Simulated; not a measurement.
# Ir3Cs3Mg3, PBE: a self-consistent calculation at fixed positions

Program: an electronic-structure code (development build), plane waves with its own PAW datasets. The cell is a known structure type with other elements put in, then strained and with its atoms displaced. It was generated, and needn't be a real material.

## Input

Lengths are in Å, energies in eV and positions fractional. Keys for the starting density, mixing and convergence are left out.

```yaml
crystal:
  lattice:
    - [7.938094, -0.034269, 0.080022]
    - [-3.998725, 6.933625, 0.045271]
    - [0.043859, 0.053973, 4.413246]
  atoms:
    - { symbol: Ir, position: [0.000266, 0.987634, 0.017732] }
    - { symbol: Cs, position: [0.378413, 0.966117, 0.980975] }
    - { symbol: Cs, position: [0.569078, 0.537751, 0.028804] }
    - { symbol: Cs, position: [0.977033, 0.388511, 0.983265] }
    - { symbol: Mg, position: [0.795917, 0.012421, 0.5294] }
    - { symbol: Mg, position: [0.227677, 0.208754, 0.500606] }
    - { symbol: Mg, position: [0.008837, 0.769879, 0.492988] }
    - { symbol: Ir, position: [0.69589, 0.338836, 0.472948] }
    - { symbol: Ir, position: [0.32667, 0.630761, 0.52862] }
kpoints:
  mp_grid: { grid: [3, 3, 4], shift: [0.0, 0.5, 0.0] }
magnetization:
  spin_polarized: false
scf:
  occupations: { method: fermi_dirac }
  lower_state_search: "off"
hamiltonian:
  pseudopotentials: { kind: paw }
  xc: pbe
basis:
  ecutwfc: 420
```

## Result

- Free energy: -58582.3854 eV per cell, -6509.1539 eV per atom (its zero depends on the PAW datasets)
- Energy extrapolated to zero smearing: -58582.2483 eV per cell
- Valence electrons: 108
- k-points at the start of the run: 19
- Spin: not polarised

Electrons near each atom are the smooth valence density's integral over a sphere (radii in Å: Ir 1.40, Cs 1.40, Mg 1.40). The spheres may overlap, only waves up to 11 Å⁻¹ are summed, and the values aren't ionic charges.

| Atom | Electrons |
|---|---|
| Ir 1 | 15.88 |
| Cs 2 | 6.74 |
| Cs 3 | 6.74 |
| Cs 4 | 6.76 |
| Mg 5 | 8.86 |
| Mg 6 | 8.89 |
| Mg 7 | 8.89 |
| Ir 8 | 15.78 |
| Ir 9 | 15.70 |

Long-wave Fourier components of the smooth valence density, as its integral over the cell times exp(-iG·r), in electrons:

| h k l | d, Å | Re | Im |
|---|---|---|---|
| 0 1 0 | 6.915 | 3.80 | -2.50 |
| 1 -1 0 | 6.910 | 7.06 | -1.34 |
| 1 0 0 | 6.857 | 11.5 | -0.84 |
| 0 0 1 | 4.412 | -21.8 | 0.02 |
| 1 -2 0 | 4.002 | 25.1 | -0.95 |
| 1 1 0 | 3.971 | 31.7 | 3.45 |
| 2 -1 0 | 3.968 | 23.3 | -9.84 |
| 0 1 1 | 3.761 | 10.3 | 2.43 |
| 1 0 1 | 3.761 | 10.9 | -1.32 |
| 1 -1 1 | 3.727 | 4.78 | -4.46 |
| 1 -1 -1 | 3.710 | 15.8 | -0.37 |
| 0 1 -1 | 3.678 | 14.7 | 1.35 |
| 1 0 -1 | 3.661 | 4.53 | 0.37 |
| 0 2 0 | 3.457 | 6.60 | 1.18 |

This state isn't known to be the ground state.
